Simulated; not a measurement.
# Mg7S8, r2SCAN: a self-consistent calculation at fixed positions

Program: an electronic-structure code (development build), plane waves with its own PAW datasets. The cell is a crystal's, with a point defect. It was generated, and needn't be a real material.

## Input

Lengths are in Å, energies in eV and positions fractional. Keys for the starting density, mixing and convergence are left out.

```yaml
crystal:
  lattice:
    - [0.0, 5.24732665, 5.24732665]
    - [5.24732665, 0.0, 5.24732665]
    - [5.24732665, 5.24732665, 0.0]
  atoms:
    - { symbol: Mg, position: [0.0, 0.0, 0.5] }
    - { symbol: Mg, position: [0.0, 0.5, 0.0] }
    - { symbol: Mg, position: [0.0, 0.5, 0.5] }
    - { symbol: Mg, position: [0.5, 0.0, 0.0] }
    - { symbol: Mg, position: [0.5, 0.0, 0.5] }
    - { symbol: Mg, position: [0.5, 0.5, 0.0] }
    - { symbol: Mg, position: [0.5, 0.5, 0.5] }
    - { symbol: S, position: [0.25, 0.25, 0.25] }
    - { symbol: S, position: [0.25, 0.25, 0.75], spin: 0.1667 }
    - { symbol: S, position: [0.25, 0.75, 0.25], spin: 0.1667 }
    - { symbol: S, position: [0.25, 0.75, 0.75], spin: 0.1667 }
    - { symbol: S, position: [0.75, 0.25, 0.25], spin: 0.1667 }
    - { symbol: S, position: [0.75, 0.25, 0.75], spin: 0.1667 }
    - { symbol: S, position: [0.75, 0.75, 0.25], spin: 0.1667 }
    - { symbol: S, position: [0.75, 0.75, 0.75] }
kpoints:
  mp_grid: { grid: [3, 3, 3], shift: [0.0, 0.0, 0.0] }
magnetization:
  spin_polarized: true
scf:
  occupations: { method: gaussian, width: 0.0419 }
hamiltonian:
  pseudopotentials: { kind: paw }
  xc: r2scan
basis:
  ecutwfc: 500
total_charge: -1
```

## Result

- Free energy: -20746.9657 eV per cell, -1383.1310 eV per atom (its zero depends on the PAW datasets)
- Energy extrapolated to zero smearing: -20746.9595 eV per cell
- Valence electrons: 119
- k-points at the start of the run: 4
- Spin: collinear
- Total spin moment of the cell: about 1.0 μB

Electrons near each atom are the smooth valence density's integral over a sphere (radii in Å: Mg 1.40, S 1.32). The spheres may overlap, only waves up to 11 Å⁻¹ are summed, and the values aren't ionic charges. The spin moments are the program's own, from other spheres that don't overlap.

| Atom | Electrons | Spin moment, μB |
|---|---|---|
| Mg 1 | 8.95 | 0.00 |
| Mg 2 | 8.95 | 0.00 |
| Mg 3 | 8.95 | 0.00 |
| Mg 4 | 8.95 | 0.00 |
| Mg 5 | 8.95 | 0.00 |
| Mg 6 | 8.95 | 0.00 |
| Mg 7 | 9.02 | 0.01 |
| S 8 | 5.51 | 0.02 |
| S 9 | 5.42 | 0.13 |
| S 10 | 5.42 | 0.13 |
| S 11 | 5.42 | 0.13 |
| S 12 | 5.42 | 0.13 |
| S 13 | 5.42 | 0.13 |
| S 14 | 5.42 | 0.13 |
| S 15 | 5.51 | 0.02 |

Long-wave Fourier components of the smooth valence density, as its integral over the cell times exp(-iG·r), in electrons:

| h k l | d, Å | Re | Im |
|---|---|---|---|
| 0 0 1 | 6.059 | -8.82 | 0.00 |
| 0 1 0 | 6.059 | -8.82 | 0.00 |
| 1 0 0 | 6.059 | -8.82 | 0.00 |
| 1 1 1 | 6.059 | -8.82 | 0.00 |
| 0 1 1 | 5.247 | -8.35 | 0.00 |
| 1 0 1 | 5.247 | -8.35 | 0.00 |
| 1 1 0 | 5.247 | -8.35 | 0.00 |
| 0 1 -1 | 3.710 | -7.56 | 0.00 |
| 1 0 -1 | 3.710 | -7.56 | 0.00 |
| 1 1 2 | 3.710 | -7.56 | 0.00 |
| 1 2 1 | 3.710 | -7.56 | 0.00 |
| 1 -1 0 | 3.710 | -7.56 | 0.00 |
| 2 1 1 | 3.710 | -7.56 | 0.00 |
| 0 1 2 | 3.164 | -7.17 | 0.00 |

This state isn't known to be the ground state.
